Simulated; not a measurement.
# Co3B2Ce, PBE: a self-consistent calculation at fixed positions

Program: an electronic-structure code (development build), plane waves with its own PAW datasets. The cell is strained, with displaced atoms. It was generated, and needn't be a real material.

## Input

Lengths are in Å, energies in eV and positions fractional. Keys for the starting density, mixing and convergence are left out.

```yaml
crystal:
  lattice:
    - [2.643608, 4.431433, 0.01588]
    - [-2.63262, 4.425089, 0.024414]
    - [-0.005123, 0.013965, 3.103076]
  atoms:
    - { symbol: Co, position: [0.435962, 0.520143, 0.4413] }
    - { symbol: Co, position: [0.502744, 0.946982, 0.478785] }
    - { symbol: Co, position: [0.934502, 0.491415, 0.589887] }
    - { symbol: B, position: [0.273644, 0.403353, 0.11181] }
    - { symbol: B, position: [0.721161, 0.697773, 0.020241] }
    - { symbol: Ce, position: [0.993408, 0.026482, 0.942702] }
kpoints:
  mp_grid: { grid: [4, 4, 6], shift: [0.0, 0.5, 0.5] }
magnetization:
  spin_polarized: false
scf:
  occupations: { method: gaussian, width: 0.0133 }
  lower_state_search: "off"
hamiltonian:
  pseudopotentials: { kind: paw }
  xc: pbe
basis:
  ecutwfc: 420
```

## Result

- Free energy: -22265.4802 eV per cell, -3710.9134 eV per atom (its zero depends on the PAW datasets)
- Energy extrapolated to zero smearing: -22265.4798 eV per cell
- Valence electrons: 69
- k-points at the start of the run: 48
- Spin: not polarised

Electrons near each atom are the smooth valence density's integral over a sphere (radii in Å: Co 1.39, B 1.15, Ce 1.40). The spheres may overlap, only waves up to 11 Å⁻¹ are summed, and the values aren't ionic charges.

| Atom | Electrons |
|---|---|
| Co 1 | 17.31 |
| Co 2 | 17.15 |
| Co 3 | 17.62 |
| B 4 | 3.41 |
| B 5 | 3.40 |
| Ce 6 | 9.60 |

Long-wave Fourier components of the smooth valence density, as its integral over the cell times exp(-iG·r), in electrons:

| h k l | d, Å | Re | Im |
|---|---|---|---|
| 1 0 0 | 4.538 | -7.88 | 0.70 |
| 0 1 0 | 4.528 | -10.3 | 5.47 |
| 1 1 0 | 4.428 | -8.26 | -7.22 |
| 0 0 1 | 3.103 | -28.4 | 1.05 |
| 1 -1 0 | 2.638 | -6.68 | 7.23 |
| 2 1 0 | 2.579 | -0.34 | -13.8 |
| 1 2 0 | 2.574 | -5.79 | -5.28 |
| 0 1 1 | 2.568 | 13.0 | -6.30 |
| 1 0 1 | 2.563 | 10.4 | 12.9 |
| 1 0 -1 | 2.559 | 19.9 | -11.9 |
| 1 1 1 | 2.552 | 15.2 | -1.80 |
| 0 1 -1 | 2.551 | 10.3 | -2.80 |
| 1 1 -1 | 2.530 | 6.74 | 11.3 |
| 2 0 0 | 2.269 | 25.9 | 15.2 |

This state isn't known to be the ground state.
